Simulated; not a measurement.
# Zn2LaCuS4, PBE: a self-consistent calculation at fixed positions

Program: an electronic-structure code (development build), plane waves with its own PAW datasets. The cell is a known structure type with other elements put in, at an estimated volume. It was generated, and needn't be a real material.

## Input

Lengths are in Å, energies in eV and positions fractional. Keys for the starting density, mixing and convergence are left out.

```yaml
crystal:
  lattice:
    - [0.0, 5.50543, 0.0]
    - [5.50543, 0.0, 0.0]
    - [2.752715, 2.752715, -5.434643]
  atoms:
    - { symbol: Zn, position: [0.75, 0.25, 0.5] }
    - { symbol: Zn, position: [0.25, 0.75, 0.5] }
    - { symbol: La, position: [0.0, 0.0, 0.0] }
    - { symbol: Cu, position: [0.5, 0.5, 0.0] }
    - { symbol: S, position: [0.62745, 0.62745, 0.25288] }
    - { symbol: S, position: [0.37255, 0.88033, 0.74712] }
    - { symbol: S, position: [0.11967, 0.11967, 0.25288] }
    - { symbol: S, position: [0.88033, 0.37255, 0.74712] }
kpoints:
  mp_grid: { grid: [4, 4, 4], shift: [0.0, 0.0, 0.0] }
magnetization:
  spin_polarized: false
scf:
  occupations: { method: fermi_dirac }
  lower_state_search: "off"
hamiltonian:
  pseudopotentials: { kind: paw }
  xc: pbe
basis:
  ecutwfc: 420
```

## Result

- Free energy: -23125.6013 eV per cell, -2890.7002 eV per atom (its zero depends on the PAW datasets)
- Energy extrapolated to zero smearing: -23125.6013 eV per cell
- Valence electrons: 78
- k-points at the start of the run: 13
- Spin: not polarised

Electrons near each atom are the smooth valence density's integral over a sphere (radii in Å: Zn 1.40, La 1.40, Cu 1.40, S 1.32). The spheres may overlap, only waves up to 11 Å⁻¹ are summed, and the values aren't ionic charges.

| Atom | Electrons |
|---|---|
| Zn 1 | 11.37 |
| Zn 2 | 11.37 |
| La 3 | 8.97 |
| Cu 4 | 18.48 |
| S 5 | 5.62 |
| S 6 | 5.62 |
| S 7 | 5.62 |
| S 8 | 5.62 |

Long-wave Fourier components of the smooth valence density, as its integral over the cell times exp(-iG·r), in electrons:

| h k l | d, Å | Re | Im |
|---|---|---|---|
| 0 0 1 | 5.435 | 3.80 | 0.00 |
| 0 1 0 | 4.911 | -9.40 | 0.00 |
| 0 1 1 | 4.911 | -9.40 | 0.00 |
| 1 0 0 | 4.911 | -9.40 | 0.00 |
| 1 0 1 | 4.911 | -9.40 | 0.00 |
| 1 1 1 | 3.893 | 3.16 | 0.00 |
| 1 -1 0 | 3.893 | 3.16 | 0.00 |
| 1 1 0 | 3.165 | 36.7 | -11.7 |
| 1 1 2 | 3.165 | 36.7 | 11.7 |
| 1 -1 1 | 3.165 | 36.7 | -11.7 |
| 1 -1 -1 | 3.165 | 36.7 | 11.7 |
| 0 1 2 | 3.026 | -10.6 | 0.00 |
| 0 1 -1 | 3.026 | -10.6 | 0.00 |
| 1 0 2 | 3.026 | -10.6 | 0.00 |

This state isn't known to be the ground state.
